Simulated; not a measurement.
# Si2Mo2PrC, PBE: a self-consistent calculation at fixed positions

Program: an electronic-structure code (development build), plane waves with its own PAW datasets. The cell is a slab in vacuum. It was generated, and needn't be a real material.

## Input

Lengths are in Å, energies in eV and positions fractional. Keys for the starting density, mixing and convergence are left out.

```yaml
crystal:
  lattice:
    - [4.156222, 0.0, 0.0]
    - [-0.131579, -5.212292, 0.0]
    - [0.0, 0.0, 15.953255]
  symmetry: { detect: false, time_reversal: true }
  atoms:
    - { symbol: Si, position: [0.484014, 0.780409, 0.184462] }
    - { symbol: Si, position: [0.468861, 0.258321, 0.192642] }
    - { symbol: Mo, position: [0.490994, 0.009772, 0.064403], spin: 2.0 }
    - { symbol: Mo, position: [0.015192, 0.996717, 0.195079], spin: 2.0 }
    - { symbol: Pr, position: [0.930591, 0.487385, 0.057762], spin: 2.0 }
    - { symbol: C, position: [0.972162, 0.994022, 0.06233] }
kpoints:
  mp_grid: { grid: [4, 4, 1], shift: [0.0, 0.5, 0.0] }
magnetization:
  spin_polarized: true
scf:
  occupations: { method: fermi_dirac }
  lower_state_search: standard
hamiltonian:
  pseudopotentials: { kind: paw }
  xc: pbe
basis:
  ecutwfc: 420
```

## Result

- Free energy: -18365.3473 eV per cell, -3060.8912 eV per atom (its zero depends on the PAW datasets)
- Energy extrapolated to zero smearing: -18365.1865 eV per cell
- Valence electrons: 53
- k-points at the start of the run: 8
- Spin: collinear
- Total spin moment of the cell: about 2.2 μB

Electrons near each atom are the smooth valence density's integral over a sphere (radii in Å: Si 1.40, Mo 1.40, Pr 1.40, C 1.06). The spheres may overlap, only waves up to 11 Å⁻¹ are summed, and the values aren't ionic charges. The spin moments are the program's own, from other spheres that don't overlap.

| Atom | Electrons | Spin moment, μB |
|---|---|---|
| Si 1 | 3.96 | 0.00 |
| Si 2 | 3.66 | 0.00 |
| Mo 3 | 13.13 | -0.01 |
| Mo 4 | 13.03 | -0.01 |
| Pr 5 | 10.47 | 1.99 |
| C 6 | 3.87 | -0.02 |

Long-wave Fourier components of the smooth valence density, as its integral over the cell times exp(-iG·r), in electrons:

| h k l | d, Å | Re | Im |
|---|---|---|---|
| 0 0 1 | 15.953 | 35.4 | -31.4 |
| 0 0 2 | 7.977 | 5.22 | -32.3 |
| 0 0 3 | 5.318 | -5.13 | -14.6 |
| 0 1 0 | 5.212 | 16.9 | -1.14 |
| 0 1 1 | 4.955 | 8.34 | -14.0 |
| 0 1 -1 | 4.955 | 9.06 | 12.0 |
| 0 1 2 | 4.363 | -5.47 | -11.9 |
| 0 1 -2 | 4.363 | -4.37 | 10.2 |
| 1 0 0 | 4.155 | 6.11 | 1.73 |
| 1 0 1 | 4.021 | 1.90 | -2.78 |
| 1 0 -1 | 4.021 | 2.53 | 7.84 |
| 0 0 4 | 3.988 | 2.15 | -7.13 |
| 0 1 3 | 3.722 | -8.21 | -0.83 |
| 0 1 -3 | 3.722 | -6.59 | -0.54 |

This state isn't known to be the ground state. An open f shell has many self-consistent states, and a run often ends in a higher one.
